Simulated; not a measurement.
# P5Sc5, PBE: a self-consistent calculation at fixed positions

Program: an electronic-structure code (development build), plane waves with its own PAW datasets. The cell is a slab in vacuum. It was generated, and needn't be a real material.

## Input

Lengths are in Å, energies in eV and positions fractional. Keys for the starting density, mixing and convergence are left out.

```yaml
crystal:
  lattice:
    - [8.528226, 0.0, 0.0]
    - [0.923038, 3.669335, 0.0]
    - [0.0, 0.0, 16.428407]
  atoms:
    - { symbol: P, position: [0.79075, 0.231016, 0.060027] }
    - { symbol: P, position: [0.140221, 0.520145, 0.140286] }
    - { symbol: P, position: [0.531066, 0.872313, 0.212978] }
    - { symbol: P, position: [0.880514, 0.220793, 0.283158] }
    - { symbol: P, position: [0.238255, 0.491975, 0.352185] }
    - { symbol: Sc, position: [0.075283, 0.085358, 0.019086] }
    - { symbol: Sc, position: [0.475795, 0.38303, 0.105985] }
    - { symbol: Sc, position: [0.830926, 0.656252, 0.170147] }
    - { symbol: Sc, position: [0.199481, 0.027834, 0.250846] }
    - { symbol: Sc, position: [0.56696, 0.321984, 0.318421] }
kpoints:
  mp_grid: { grid: [2, 5, 1], shift: [0.0, 0.0, 0.0] }
magnetization:
  spin_polarized: false
scf:
  occupations: { method: fermi_dirac }
  lower_state_search: "off"
hamiltonian:
  pseudopotentials: { kind: paw }
  xc: pbe
basis:
  ecutwfc: 420
```

## Result

- Free energy: -14463.5701 eV per cell, -1446.3570 eV per atom (its zero depends on the PAW datasets)
- Energy extrapolated to zero smearing: -14463.4597 eV per cell
- Valence electrons: 80
- k-points at the start of the run: 6
- Spin: not polarised

Electrons near each atom are the smooth valence density's integral over a sphere (radii in Å: P 1.39, Sc 1.40). The spheres may overlap, only waves up to 11 Å⁻¹ are summed, and the values aren't ionic charges.

| Atom | Electrons |
|---|---|
| P 1 | 4.54 |
| P 2 | 4.54 |
| P 3 | 4.71 |
| P 4 | 4.40 |
| P 5 | 4.31 |
| Sc 6 | 9.43 |
| Sc 7 | 9.43 |
| Sc 8 | 9.73 |
| Sc 9 | 9.66 |
| Sc 10 | 9.49 |

Long-wave Fourier components of the smooth valence density, as the integral over the cell of the density times exp(-iG·r), in electrons:

| h k l | d, Å | Re | Im |
|---|---|---|---|
| 0 0 1 | 16.428 | 24.4 | -56.8 |
| 1 0 0 | 8.271 | 1.21 | -2.36 |
| 0 0 2 | 8.214 | -16.8 | -16.3 |
| 1 0 1 | 7.387 | 7.29 | 5.03 |
| 1 0 -1 | 7.387 | 8.27 | -2.67 |
| 1 0 2 | 5.828 | 11.4 | -4.25 |
| 1 0 -2 | 5.828 | 2.69 | 2.19 |
| 0 0 3 | 5.476 | 5.94 | 0.17 |
| 1 0 3 | 4.566 | 3.38 | -2.88 |
| 1 0 -3 | 4.566 | -0.60 | -8.31 |
| 2 0 0 | 4.135 | 3.25 | -7.48 |
| 0 0 4 | 4.107 | 2.20 | -11.6 |
| 2 0 1 | 4.010 | 2.11 | 0.88 |
| 2 0 -1 | 4.010 | 9.06 | -1.03 |

This state isn't known to be the ground state.
